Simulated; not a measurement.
# Ti4Zr6Ga6, a composed functional: a self-consistent calculation at fixed positions

Program: an electronic-structure code (development build), plane waves with its own PAW datasets. The cell is strained, with displaced atoms. It was generated, and needn't be a real material.

## Input

Lengths are in Å, energies in eV and positions fractional. Keys for the starting density, mixing and convergence are left out.

```yaml
crystal:
  lattice:
    - [8.006303, 0.042743, 0.006083]
    - [-3.966135, 6.991724, -0.055301]
    - [0.004231, -0.041969, 5.655748]
  atoms:
    - { symbol: Ti, position: [0.325901, 0.651687, 0.995486] }
    - { symbol: Ti, position: [0.680766, 0.332512, 0.507547] }
    - { symbol: Ti, position: [0.662802, 0.299022, 0.979306] }
    - { symbol: Ti, position: [0.328178, 0.693928, 0.511935] }
    - { symbol: Zr, position: [0.233958, 0.003255, 0.261835] }
    - { symbol: Zr, position: [0.256483, 0.264076, 0.702445] }
    - { symbol: Zr, position: [0.005615, 0.226719, 0.274425] }
    - { symbol: Zr, position: [0.739015, 0.985265, 0.742043] }
    - { symbol: Zr, position: [0.733485, 0.75861, 0.202018] }
    - { symbol: Zr, position: [0.018305, 0.757921, 0.731035] }
    - { symbol: Ga, position: [0.635441, 0.989563, 0.270224] }
    - { symbol: Ga, position: [0.588585, 0.59883, 0.766398] }
    - { symbol: Ga, position: [0.000865, 0.591698, 0.289441] }
    - { symbol: Ga, position: [0.382317, 0.971571, 0.74602] }
    - { symbol: Ga, position: [0.386206, 0.405569, 0.239381] }
    - { symbol: Ga, position: [0.995603, 0.387685, 0.75307] }
kpoints:
  mp_grid: { grid: [3, 3, 3], shift: [0.0, 0.5, 0.5] }
magnetization:
  spin_polarized: false
scf:
  occupations: { method: fermi_dirac, width: 0.017 }
  lower_state_search: "off"
hamiltonian:
  pseudopotentials: { kind: paw }
  xc: { exchange: r2scan, correlation: pbesol }
basis:
  ecutwfc: 500
```

## Result

- Free energy: -58020.8255 eV per cell, -3626.3016 eV per atom (its zero depends on the PAW datasets)
- Energy extrapolated to zero smearing: -58020.8170 eV per cell
- Valence electrons: 198
- k-points at the start of the run: 14
- Spin: not polarised

Electrons near each atom are the smooth valence density's integral over a sphere (radii in Å: Ti 1.40, Zr 1.40, Ga 1.40). The spheres may overlap, only waves up to 11 Å⁻¹ are summed, and the values aren't ionic charges.

| Atom | Electrons |
|---|---|
| Ti 1 | 10.77 |
| Ti 2 | 10.68 |
| Ti 3 | 10.64 |
| Ti 4 | 10.86 |
| Zr 5 | 9.85 |
| Zr 6 | 9.92 |
| Zr 7 | 9.97 |
| Zr 8 | 9.93 |
| Zr 9 | 10.00 |
| Zr 10 | 9.91 |
| Ga 11 | 12.50 |
| Ga 12 | 12.33 |
| Ga 13 | 12.26 |
| Ga 14 | 12.46 |
| Ga 15 | 12.30 |
| Ga 16 | 12.34 |

Long-wave Fourier components of the smooth valence density, as its integral over the cell times exp(-iG·r), in electrons:

| h k l | d, Å | Re | Im |
|---|---|---|---|
| 0 1 0 | 7.012 | -11.4 | 2.09 |
| 1 0 0 | 6.985 | -12.8 | -2.02 |
| 1 -1 0 | 6.921 | -15.2 | 9.24 |
| 0 0 1 | 5.655 | -6.29 | 3.36 |
| 0 1 -1 | 4.434 | -0.76 | 4.16 |
| 1 0 -1 | 4.408 | -7.75 | 7.81 |
| 1 -1 1 | 4.398 | 9.64 | -3.70 |
| 1 0 1 | 4.382 | -4.45 | 0.14 |
| 0 1 1 | 4.370 | -3.99 | -0.36 |
| 1 -1 -1 | 4.361 | 2.32 | 9.59 |
| 1 1 0 | 4.056 | -2.72 | 0.12 |
| 1 -2 0 | 4.018 | -5.45 | 2.64 |
| 2 -1 0 | 4.003 | -15.0 | -5.71 |
| 0 2 0 | 3.506 | -1.78 | 5.76 |

This state isn't known to be the ground state.
